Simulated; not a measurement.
# Pd4Ba2P8, PBE: a self-consistent calculation at fixed positions

Program: an electronic-structure code (development build), plane waves with its own PAW datasets. The cell is a known structure type with other elements put in, then strained and with its atoms displaced. It was generated, and needn't be a real material.

## Input

Lengths are in Å, energies in eV and positions fractional. Keys for the starting density, mixing and convergence are left out.

```yaml
crystal:
  lattice:
    - [-3.178566, 4.232245, -0.026022]
    - [3.008854, -0.188841, 10.477812]
    - [3.150834, 4.211863, -0.119014]
  atoms:
    - { symbol: Pd, position: [0.297292, 0.580569, 0.957195] }
    - { symbol: Pd, position: [0.964877, 0.924373, 0.279774] }
    - { symbol: Pd, position: [0.721547, 0.423393, 0.017762] }
    - { symbol: Pd, position: [0.037737, 0.077505, 0.718678] }
    - { symbol: Ba, position: [0.122956, 0.246448, 0.125531] }
    - { symbol: Ba, position: [0.863375, 0.751787, 0.876809] }
    - { symbol: P, position: [0.114853, 0.592709, 0.404744] }
    - { symbol: P, position: [0.473745, 0.591127, 0.507834] }
    - { symbol: P, position: [0.498676, 0.9066, 0.479689] }
    - { symbol: P, position: [0.398248, 0.908541, 0.116651] }
    - { symbol: P, position: [0.865129, 0.402407, 0.607907] }
    - { symbol: P, position: [0.529209, 0.406831, 0.49575] }
    - { symbol: P, position: [0.502422, 0.093458, 0.517856] }
    - { symbol: P, position: [0.604509, 0.092183, 0.88365] }
kpoints:
  mp_grid: { grid: [4, 2, 4], shift: [0.0, 0.0, 0.0] }
magnetization:
  spin_polarized: false
scf:
  occupations: { method: fermi_dirac }
  lower_state_search: "off"
hamiltonian:
  pseudopotentials: { kind: paw }
  xc: pbe
basis:
  ecutwfc: 420
```

## Result

- Free energy: -45840.3469 eV per cell, -3274.3105 eV per atom (its zero depends on the PAW datasets)
- Energy extrapolated to zero smearing: -45840.2089 eV per cell
- Valence electrons: 132
- k-points at the start of the run: 20
- Spin: not polarised

Electrons near each atom are the smooth valence density's integral over a sphere (radii in Å: Pd 1.40, Ba 1.40, P 1.39). The spheres may overlap, only waves up to 11 Å⁻¹ are summed, and the values aren't ionic charges.

| Atom | Electrons |
|---|---|
| Pd 1 | 17.46 |
| Pd 2 | 17.45 |
| Pd 3 | 17.51 |
| Pd 4 | 17.46 |
| Ba 5 | 7.40 |
| Ba 6 | 7.40 |
| P 7 | 4.91 |
| P 8 | 5.06 |
| P 9 | 5.01 |
| P 10 | 5.04 |
| P 11 | 5.25 |
| P 12 | 5.06 |
| P 13 | 5.00 |
| P 14 | 5.02 |

Long-wave Fourier components of the smooth valence density, as its integral over the cell times exp(-iG·r), in electrons:

| h k l | d, Å | Re | Im |
|---|---|---|---|
| 0 1 0 | 10.516 | 0.58 | 0.02 |
| 0 2 0 | 5.258 | 32.4 | -0.68 |
| 0 0 1 | 4.956 | 19.0 | 2.51 |
| 1 0 0 | 4.942 | 17.0 | 1.00 |
| 1 -1 0 | 4.935 | 16.9 | 0.32 |
| 0 1 1 | 4.857 | -15.1 | -2.16 |
| 1 0 1 | 4.220 | -0.62 | -0.22 |
| 0 1 -1 | 4.184 | -28.7 | 2.57 |
| 1 1 0 | 4.120 | 30.2 | -2.10 |
| 1 -2 0 | 4.108 | 29.8 | -0.59 |
| 0 2 1 | 4.012 | 28.1 | 0.89 |
| 1 -1 1 | 3.964 | -12.4 | 0.11 |
| 1 1 1 | 3.871 | 16.3 | -0.14 |
| 0 3 0 | 3.505 | 0.72 | 0.08 |

This state isn't known to be the ground state.
